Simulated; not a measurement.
# CrGdO3, RPBE: a self-consistent calculation at fixed positions

Program: an electronic-structure code (development build), plane waves with its own PAW datasets. The cell is a known structure type with other elements put in, then strained and with its atoms displaced. It was generated, and needn't be a real material.

## Input

Lengths are in Å, energies in eV and positions fractional. Keys for the starting density, mixing and convergence are left out.

```yaml
crystal:
  lattice:
    - [4.004569, -0.016339, 0.024833]
    - [-0.016339, 3.9293, -0.027177]
    - [0.024833, -0.027177, 3.92228]
  atoms:
    - { symbol: Cr, position: [0.549691, 0.491677, 0.515108], spin: 3, spin_axis: [0.00633, -0.00693, 0.99996] }
    - { symbol: Gd, position: [0.949609, 0.008598, 0.027189], spin: -7, spin_axis: [0.00633, -0.00693, 0.99996] }
    - { symbol: O, position: [0.492682, 0.455978, 0.979208] }
    - { symbol: O, position: [0.991938, 0.463006, 0.56043] }
    - { symbol: O, position: [0.545867, 0.974664, 0.534179] }
kpoints:
  mp_grid: { grid: [5, 5, 5], shift: [0.5, 0.0, 0.5] }
magnetization:
  noncollinear: true
  spin_orbit: false
scf:
  occupations: { method: fermi_dirac }
hamiltonian:
  pseudopotentials: { kind: paw }
  xc: rpbe
basis:
  ecutwfc: 420
```

## Result

- Free energy: -14437.5937 eV per cell, -2887.5187 eV per atom (its zero depends on the PAW datasets)
- Energy extrapolated to zero smearing: -14437.5654 eV per cell
- Valence electrons: 50
- k-points at the start of the run: 63
- Spin: spinor wavefunctions
- Total spin moment of the cell: about (0.0, 0.0, -4.0) μB

Electrons near each atom are the smooth valence density's integral over a sphere (radii in Å: Cr 1.40, Gd 1.40, O 0.95). The spheres may overlap, only waves up to 11 Å⁻¹ are summed, and the values aren't ionic charges. The spin moments are the program's own, under a smooth weight round each atom that overlaps its neighbours', so an atom can show some of a neighbour's spin and they needn't add up to the total.

| Atom | Electrons | Spin moment (x, y, z), μB |
|---|---|---|
| Cr 1 | 14.53 | 0.01, -0.02, 2.35 |
| Gd 2 | 15.54 | -0.04, 0.04, -6.50 |
| O 3 | 5.71 | 0.00, 0.00, 0.26 |
| O 4 | 5.72 | 0.00, 0.00, 0.29 |
| O 5 | 5.72 | 0.00, 0.00, 0.25 |

Long-wave Fourier components of the smooth valence density, as the integral over the cell of the density times exp(-iG·r), in electrons:

| h k l | d, Å | Re | Im |
|---|---|---|---|
| 1 0 0 | 4.004 | -3.21 | 8.84 |
| 0 1 0 | 3.929 | -3.04 | -3.04 |
| 0 0 1 | 3.922 | -3.02 | 2.57 |
| 1 0 1 | 2.819 | 13.4 | -3.56 |
| 1 -1 0 | 2.816 | 13.6 | 2.10 |
| 0 1 -1 | 2.795 | 13.7 | 2.69 |
| 1 1 0 | 2.793 | 13.7 | 0.97 |
| 1 0 -1 | 2.784 | 13.3 | 0.88 |
| 0 1 1 | 2.757 | 14.2 | -4.64 |
| 1 -1 1 | 2.308 | 10.5 | 0.46 |
| 1 1 -1 | 2.276 | 9.57 | 7.78 |
| 1 1 1 | 2.274 | 10.9 | 3.40 |
| 1 -1 -1 | 2.267 | 9.73 | 4.67 |
| 2 0 0 | 2.002 | 19.2 | -1.05 |

This state isn't known to be the ground state.
